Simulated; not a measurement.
# KCoF3, a composed functional: a self-consistent calculation at fixed positions

Program: an electronic-structure code (development build), plane waves with its own PAW datasets. The cell is a known structure type with other elements put in, at an estimated volume. It was generated, and needn't be a real material.

## Input

Lengths are in Å, energies in eV and positions fractional. Keys for the starting density, mixing and convergence are left out.

```yaml
crystal:
  lattice:
    - [3.89546, 0.0, 0.0]
    - [0.0, 3.89546, 0.0]
    - [0.0, 0.0, 3.89546]
  atoms:
    - { symbol: K, position: [0.5, 0.5, 0.5] }
    - { symbol: Co, position: [0.0, 0.0, 0.0], spin: 3.0 }
    - { symbol: F, position: [0.5, 0.0, 0.0] }
    - { symbol: F, position: [0.0, 0.5, 0.0] }
    - { symbol: F, position: [0.0, 0.0, 0.5] }
kpoints:
  mp_grid: { grid: [3, 3, 3], shift: [0, 0, 0] }
magnetization:
  spin_polarized: true
scf:
  occupations: { method: cold, width: 0.172 }
hamiltonian:
  pseudopotentials: { kind: paw }
  xc: { preset: r2scan0, exx: 0.241 }
basis:
  ecutwfc: 500
```

## Result

The hybrid ran on the mesh above. Its free energy and density were then corrected to a 5×5×5 mesh, by adding the change that an r2SCAN run showed between the two meshes.

- Free energy: -9105.0578 eV per cell, -1821.0116 eV per atom (its zero depends on the PAW datasets)
- Valence electrons: 47
- Spin: collinear
- Total spin moment of the cell: about 3.0 μB

Electrons near each atom are the smooth valence density's integral over a sphere (radii in Å: K 1.40, Co 1.39, F 0.96). The spheres may overlap, only waves up to 11 Å⁻¹ are summed, and the values aren't ionic charges. The spin moments are the program's own, from other spheres that don't overlap.

| Atom | Electrons | Spin moment, μB |
|---|---|---|
| K 1 | 7.86 | 0.00 |
| Co 2 | 17.09 | 2.64 |
| F 3 | 6.83 | 0.06 |
| F 4 | 6.83 | 0.06 |
| F 5 | 6.83 | 0.06 |

Long-wave Fourier components of the smooth valence density, as its integral over the cell times exp(-iG·r), in electrons:

| h k l | d, Å | Re | Im |
|---|---|---|---|
| 0 0 1 | 3.896 | 13.8 | 0.00 |
| 0 1 0 | 3.896 | 13.8 | 0.00 |
| 1 0 0 | 3.896 | 13.8 | 0.00 |
| 0 1 1 | 2.755 | 11.3 | 0.00 |
| 0 1 -1 | 2.755 | 11.2 | 0.00 |
| 1 0 1 | 2.755 | 11.2 | 0.00 |
| 1 0 -1 | 2.755 | 11.3 | 0.00 |
| 1 1 0 | 2.755 | 11.2 | 0.00 |
| 1 -1 0 | 2.755 | 11.3 | 0.00 |
| 1 1 1 | 2.249 | -6.65 | 0.00 |
| 1 1 -1 | 2.249 | -6.65 | 0.00 |
| 1 -1 1 | 2.249 | -6.65 | 0.00 |
| 1 -1 -1 | 2.249 | -6.59 | 0.00 |
| 0 0 2 | 1.948 | 24.0 | 0.00 |

This state isn't known to be the ground state. A hybrid can settle in a wrong state on a partly filled d or f shell, so these values are doubtful.
